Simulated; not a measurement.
# Zr2S4Cs4, r2SCAN: a self-consistent calculation at fixed positions

Program: an electronic-structure code (development build), plane waves with its own PAW datasets. The cell is a known structure type with other elements put in, at an estimated volume. It was generated, and needn't be a real material.

## Input

Lengths are in Å, energies in eV and positions fractional. Keys for the starting density, mixing and convergence are left out.

```yaml
crystal:
  lattice:
    - [0.0, 0.0, 6.523769]
    - [7.718878, 0.0, 0.0]
    - [3.859439, 7.008424, -3.261885]
  atoms:
    - { symbol: Zr, position: [0.25, 0.0, 0.0] }
    - { symbol: Zr, position: [0.75, 0.0, 0.0] }
    - { symbol: S, position: [0.9047, 0.2732, 0.8094] }
    - { symbol: S, position: [0.0953, 0.7268, 0.1906] }
    - { symbol: S, position: [0.5953, 0.0826, 0.1906] }
    - { symbol: S, position: [0.4047, 0.9174, 0.8094] }
    - { symbol: Cs, position: [0.1504, 0.1924, 0.3008] }
    - { symbol: Cs, position: [0.8496, 0.8076, 0.6992] }
    - { symbol: Cs, position: [0.3496, 0.4932, 0.6992] }
    - { symbol: Cs, position: [0.6504, 0.5068, 0.3008] }
kpoints:
  mp_grid: { grid: [3, 3, 3], shift: [0.0, 0.0, 0.5] }
magnetization:
  spin_polarized: false
scf:
  occupations: { method: cold, width: 0.0169 }
  lower_state_search: "off"
hamiltonian:
  pseudopotentials: { kind: paw }
  xc: r2scan
basis:
  ecutwfc: 500
```

## Result

- Free energy: -34769.8571 eV per cell, -3476.9857 eV per atom (its zero depends on the PAW datasets)
- Energy extrapolated to zero smearing: -34769.8574 eV per cell
- Valence electrons: 84
- k-points at the start of the run: 8
- Spin: not polarised

Electrons near each atom are the smooth valence density's integral over a sphere (radii in Å: Zr 1.40, S 1.32, Cs 1.40). The spheres may overlap, only waves up to 11 Å⁻¹ are summed, and the values aren't ionic charges.

| Atom | Electrons |
|---|---|
| Zr 1 | 10.21 |
| Zr 2 | 10.21 |
| S 3 | 5.42 |
| S 4 | 5.42 |
| S 5 | 5.42 |
| S 6 | 5.42 |
| Cs 7 | 6.69 |
| Cs 8 | 6.69 |
| Cs 9 | 6.69 |
| Cs 10 | 6.69 |

Long-wave Fourier components of the smooth valence density, as its integral over the cell times exp(-iG·r), in electrons:

| h k l | d, Å | Re | Im |
|---|---|---|---|
| 0 0 1 | 7.008 | 19.5 | 0.00 |
| 0 1 0 | 6.761 | 19.1 | 0.00 |
| 0 1 1 | 6.761 | 19.1 | 0.00 |
| 1 1 -1 | 4.061 | 1.56 | 0.00 |
| 1 -1 -2 | 4.061 | -1.56 | 0.00 |
| 1 1 1 | 4.061 | -1.56 | 0.00 |
| 1 -1 0 | 4.061 | 1.56 | 0.00 |
| 0 1 2 | 3.997 | 23.8 | 0.00 |
| 0 1 -1 | 3.997 | 23.8 | 0.00 |
| 0 2 1 | 3.859 | -1.40 | 0.00 |
| 0 0 2 | 3.504 | -8.68 | 0.00 |
| 0 2 0 | 3.381 | 12.3 | 0.00 |
| 0 2 2 | 3.381 | 12.3 | 0.00 |
| 2 0 -1 | 3.262 | 13.4 | 0.00 |

This state isn't known to be the ground state.
